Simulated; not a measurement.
# ErB2, r2SCAN: a self-consistent calculation at fixed positions

Program: an electronic-structure code (development build), plane waves with its own PAW datasets. The cell is a known structure type with other elements put in, then strained and with its atoms displaced. It was generated, and needn't be a real material.

## Input

Lengths are in Å, energies in eV and positions fractional. Keys for the starting density, mixing and convergence are left out.

```yaml
crystal:
  lattice:
    - [1.512425, 2.753768, 0.008557]
    - [-1.494593, 2.743472, -0.004385]
    - [0.015872, 0.002954, 3.98603]
  atoms:
    - { symbol: Er, position: [0.009216, 0.985276, 0.999379] }
    - { symbol: B, position: [0.326049, 0.341835, 0.493404] }
    - { symbol: B, position: [0.65699, 0.677174, 0.514187] }
kpoints:
  mp_grid: { grid: [7, 7, 5], shift: [0.5, 0.5, 0.0] }
magnetization:
  spin_polarized: false
scf:
  occupations: { method: fermi_dirac }
  lower_state_search: standard
hamiltonian:
  pseudopotentials: { kind: paw }
  xc: r2scan
basis:
  ecutwfc: 500
```

## Result

- Free energy: -12411.1464 eV per cell, -4137.0488 eV per atom (its zero depends on the PAW datasets)
- Energy extrapolated to zero smearing: -12410.9981 eV per cell
- Valence electrons: 28
- k-points at the start of the run: 123
- Spin: not polarised

Electrons near each atom are the smooth valence density's integral over a sphere (radii in Å: Er 1.40, B 1.15). The spheres may overlap, only waves up to 11 Å⁻¹ are summed, and the values aren't ionic charges.

| Atom | Electrons |
|---|---|
| Er 1 | 20.33 |
| B 2 | 3.21 |
| B 3 | 3.21 |

Long-wave Fourier components of the smooth valence density, as its integral over the cell times exp(-iG·r), in electrons:

| h k l | d, Å | Re | Im |
|---|---|---|---|
| 0 0 1 | 3.986 | 13.0 | 0.17 |
| 1 1 0 | 2.749 | 12.4 | 0.48 |
| 1 0 0 | 2.646 | 12.1 | -0.84 |
| 0 1 0 | 2.631 | 12.0 | 1.30 |
| 1 1 1 | 2.264 | 12.5 | 0.41 |
| 1 1 -1 | 2.261 | 12.3 | 0.37 |
| 1 0 1 | 2.212 | 12.0 | -0.59 |
| 0 1 -1 | 2.202 | 12.1 | 0.97 |
| 1 0 -1 | 2.196 | 12.1 | -0.62 |
| 0 1 1 | 2.189 | 11.8 | 1.02 |
| 0 0 2 | 1.993 | 11.0 | 0.03 |
| 1 1 2 | 1.615 | 7.40 | 0.33 |
| 1 1 -2 | 1.612 | 7.45 | 0.20 |
| 1 0 2 | 1.598 | 7.35 | -0.38 |

This state isn't known to be the ground state.
